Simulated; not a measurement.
# Ni2C2O6, r2SCAN: a self-consistent calculation at fixed positions

Program: an electronic-structure code (development build), plane waves with its own PAW datasets. The cell is strained, with displaced atoms. It was generated, and needn't be a real material.

## Input

Lengths are in Å, energies in eV and positions fractional. Keys for the starting density, mixing and convergence are left out.

```yaml
crystal:
  lattice:
    - [4.614296, 0.128742, 0.037607]
    - [-2.195654, 4.116249, -0.105935]
    - [-2.229931, 1.22201, 4.968596]
  atoms:
    - { symbol: Ni, position: [0.996985, 0.005529, 0.004018] }
    - { symbol: Ni, position: [0.495937, 0.499115, 0.504332] }
    - { symbol: C, position: [0.245835, 0.760637, 0.746534] }
    - { symbol: C, position: [0.744965, 0.250174, 0.249369] }
    - { symbol: O, position: [0.978112, 0.483669, 0.752484] }
    - { symbol: O, position: [0.541909, 0.762081, 0.74992] }
    - { symbol: O, position: [0.246786, 0.029085, 0.74981] }
    - { symbol: O, position: [0.028987, 0.531795, 0.240707] }
    - { symbol: O, position: [0.463775, 0.231859, 0.249526] }
    - { symbol: O, position: [0.756904, 0.968089, 0.254094] }
kpoints:
  mp_grid: { grid: [5, 5, 4], shift: [0.0, 0.5, 0.0] }
magnetization:
  spin_polarized: false
scf:
  occupations: { method: fermi_dirac }
  lower_state_search: "off"
hamiltonian:
  pseudopotentials: { kind: paw }
  xc: r2scan
basis:
  ecutwfc: 500
```

## Result

- Free energy: -15599.9423 eV per cell, -1559.9942 eV per atom (its zero depends on the PAW datasets)
- Energy extrapolated to zero smearing: -15599.8036 eV per cell
- Valence electrons: 80
- k-points at the start of the run: 51
- Spin: not polarised

Electrons near each atom are the smooth valence density's integral over a sphere (radii in Å: Ni 1.38, C 1.06, O 0.95). The spheres may overlap, only waves up to 11 Å⁻¹ are summed, and the values aren't ionic charges.

| Atom | Electrons |
|---|---|
| Ni 1 | 17.42 |
| Ni 2 | 17.31 |
| C 3 | 5.62 |
| C 4 | 5.51 |
| O 5 | 5.89 |
| O 6 | 5.87 |
| O 7 | 6.00 |
| O 8 | 5.82 |
| O 9 | 5.99 |
| O 10 | 5.89 |

Long-wave Fourier components of the smooth valence density, as the integral over the cell of the density times exp(-iG·r), in electrons:

| h k l | d, Å | Re | Im |
|---|---|---|---|
| 0 0 1 | 5.013 | 0.21 | 0.05 |
| 0 1 0 | 4.066 | 1.04 | 0.01 |
| 1 0 0 | 3.979 | 0.51 | -0.14 |
| 1 -1 -1 | 3.782 | -0.50 | 0.16 |
| 1 0 -1 | 3.629 | 18.8 | 1.20 |
| 0 1 1 | 3.584 | 17.4 | -1.33 |
| 1 -1 0 | 3.545 | 18.1 | 0.44 |
| 0 1 -1 | 2.855 | 35.2 | 0.36 |
| 1 0 1 | 2.773 | 34.9 | -0.10 |
| 1 -1 -2 | 2.674 | 34.1 | 2.34 |
| 0 0 2 | 2.506 | -1.84 | -1.55 |
| 1 1 0 | 2.442 | 16.2 | 0.70 |
| 1 0 -2 | 2.438 | 0.07 | 0.21 |
| 1 -1 1 | 2.433 | -0.23 | 0.44 |

This state isn't known to be the ground state. Spin polarisation was switched off, and a magnetic state may lie much lower.
